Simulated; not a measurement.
# KDyS2, r2SCAN: a self-consistent calculation at fixed positions

Program: an electronic-structure code (development build), plane waves with its own PAW datasets. The cell is strained, with displaced atoms. It was generated, and needn't be a real material.

## Input

Lengths are in Å, energies in eV and positions fractional. Keys for the starting density, mixing and convergence are left out.

```yaml
crystal:
  lattice:
    - [2.176073, 3.633881, 0.073813]
    - [-1.916918, 3.484259, 0.027425]
    - [-1.919345, 1.217331, 7.453473]
  atoms:
    - { symbol: K, position: [0.078273, 0.922651, 0.976507] }
    - { symbol: Dy, position: [0.457641, 0.019361, 0.510981] }
    - { symbol: S, position: [0.267232, 0.605792, 0.657163] }
    - { symbol: S, position: [0.699288, 0.569856, 0.296574] }
kpoints:
  mp_grid: { grid: [5, 6, 3], shift: [0.0, 0.5, 0.5] }
magnetization:
  spin_polarized: false
scf:
  occupations: { method: fermi_dirac }
  lower_state_search: standard
hamiltonian:
  pseudopotentials: { kind: paw }
  xc: r2scan
basis:
  ecutwfc: 500
```

## Result

- Free energy: -13974.1495 eV per cell, -3493.5374 eV per atom (its zero depends on the PAW datasets)
- Energy extrapolated to zero smearing: -13974.0268 eV per cell
- Valence electrons: 41
- k-points at the start of the run: 45
- Spin: not polarised

Electrons near each atom are the smooth valence density's integral over a sphere (radii in Å: K 1.40, Dy 1.40, S 1.32). The spheres may overlap, only waves up to 11 Å⁻¹ are summed, and the values aren't ionic charges.

| Atom | Electrons |
|---|---|
| K 1 | 7.83 |
| Dy 2 | 18.05 |
| S 3 | 5.64 |
| S 4 | 5.34 |

Long-wave Fourier components of the smooth valence density, as the integral over the cell of the density times exp(-iG·r), in electrons:

| h k l | d, Å | Re | Im |
|---|---|---|---|
| 0 0 1 | 7.456 | -14.8 | 1.66 |
| 0 0 2 | 3.728 | 15.3 | -1.64 |
| 1 0 0 | 3.628 | -10.0 | -6.70 |
| 1 1 0 | 3.492 | -5.94 | -2.99 |
| 1 0 -1 | 3.442 | 12.2 | 1.40 |
| 1 1 1 | 3.411 | 13.0 | 3.84 |
| 0 1 1 | 3.393 | -6.92 | 5.02 |
| 0 1 0 | 3.288 | 12.8 | 4.23 |
| 1 0 1 | 3.108 | 23.1 | 2.16 |
| 1 1 -1 | 2.962 | 20.2 | -0.28 |
| 0 1 2 | 2.921 | 19.0 | -0.65 |
| 1 1 2 | 2.819 | -5.08 | 0.83 |
| 1 0 -2 | 2.787 | -3.57 | -8.81 |
| 0 1 -1 | 2.730 | -5.59 | 0.64 |

This state isn't known to be the ground state. Spin polarisation was switched off, and a magnetic state may lie much lower.
